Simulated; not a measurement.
# Si2CdSe4, r2SCAN: a self-consistent calculation at fixed positions

Program: an electronic-structure code (development build), plane waves with its own PAW datasets. The cell is a known structure type with other elements put in, at an estimated volume, with no exact symmetry. It was generated, and needn't be a real material.

## Input

Lengths are in Å, energies in eV and positions fractional. Keys for the starting density, mixing and convergence are left out.

```yaml
crystal:
  lattice:
    - [-0.05690431, 5.50160665, 0.01113022]
    - [5.62819033, -0.05690431, -0.04018717]
    - [2.82194561, 2.71229719, -5.0614782]
  atoms:
    - { symbol: Si, position: [0.490788, 0.492153, 0.007634] }
    - { symbol: Si, position: [0.764129, 0.26144, 0.502635] }
    - { symbol: Cd, position: [0.985148, 0.972762, 0.016116] }
    - { symbol: Se, position: [0.363897, 0.380276, 0.727898] }
    - { symbol: Se, position: [0.567317, 0.13209, 0.267501] }
    - { symbol: Se, position: [0.859808, 0.848656, 0.756684] }
    - { symbol: Se, position: [0.130543, 0.586095, 0.277343] }
kpoints:
  mp_grid: { grid: [4, 4, 4], shift: [0.0, 0.0, 0.5] }
magnetization:
  spin_polarized: false
scf:
  occupations: { method: fermi_dirac }
  lower_state_search: "off"
hamiltonian:
  pseudopotentials: { kind: paw }
  xc: r2scan
basis:
  ecutwfc: 500
```

## Result

- Free energy: -31458.1436 eV per cell, -4494.0205 eV per atom (its zero depends on the PAW datasets)
- Energy extrapolated to zero smearing: -31458.0628 eV per cell
- Valence electrons: 92
- k-points at the start of the run: 32
- Spin: not polarised

Electrons near each atom are the smooth valence density's integral over a sphere (radii in Å: Si 1.40, Cd 1.40, Se 1.40). The spheres may overlap, only waves up to 11 Å⁻¹ are summed, and the values aren't ionic charges.

| Atom | Electrons |
|---|---|
| Si 1 | 3.78 |
| Si 2 | 3.63 |
| Cd 3 | 19.03 |
| Se 4 | 15.21 |
| Se 5 | 15.25 |
| Se 6 | 15.34 |
| Se 7 | 15.42 |

Long-wave Fourier components of the smooth valence density, as its integral over the cell times exp(-iG·r), in electrons:

| h k l | d, Å | Re | Im |
|---|---|---|---|
| 0 0 1 | 5.046 | 11.7 | -1.62 |
| 0 1 1 | 4.945 | 12.4 | 5.58 |
| 0 1 0 | 4.885 | 9.56 | -0.89 |
| 1 0 0 | 4.838 | 11.2 | -0.41 |
| 1 0 1 | 4.822 | 11.1 | 3.52 |
| 1 -1 0 | 3.974 | 16.9 | -2.32 |
| 1 1 1 | 3.894 | 15.4 | 1.07 |
| 1 -1 -1 | 3.142 | 19.8 | -43.0 |
| 1 -1 1 | 3.103 | 15.9 | 40.0 |
| 1 1 2 | 3.094 | 20.9 | -42.9 |
| 1 1 0 | 3.072 | 6.30 | 46.7 |
| 0 1 2 | 2.906 | 12.2 | 0.82 |
| 1 0 -1 | 2.875 | 16.5 | 1.61 |
| 0 1 -1 | 2.870 | 17.7 | 5.18 |

This state isn't known to be the ground state.
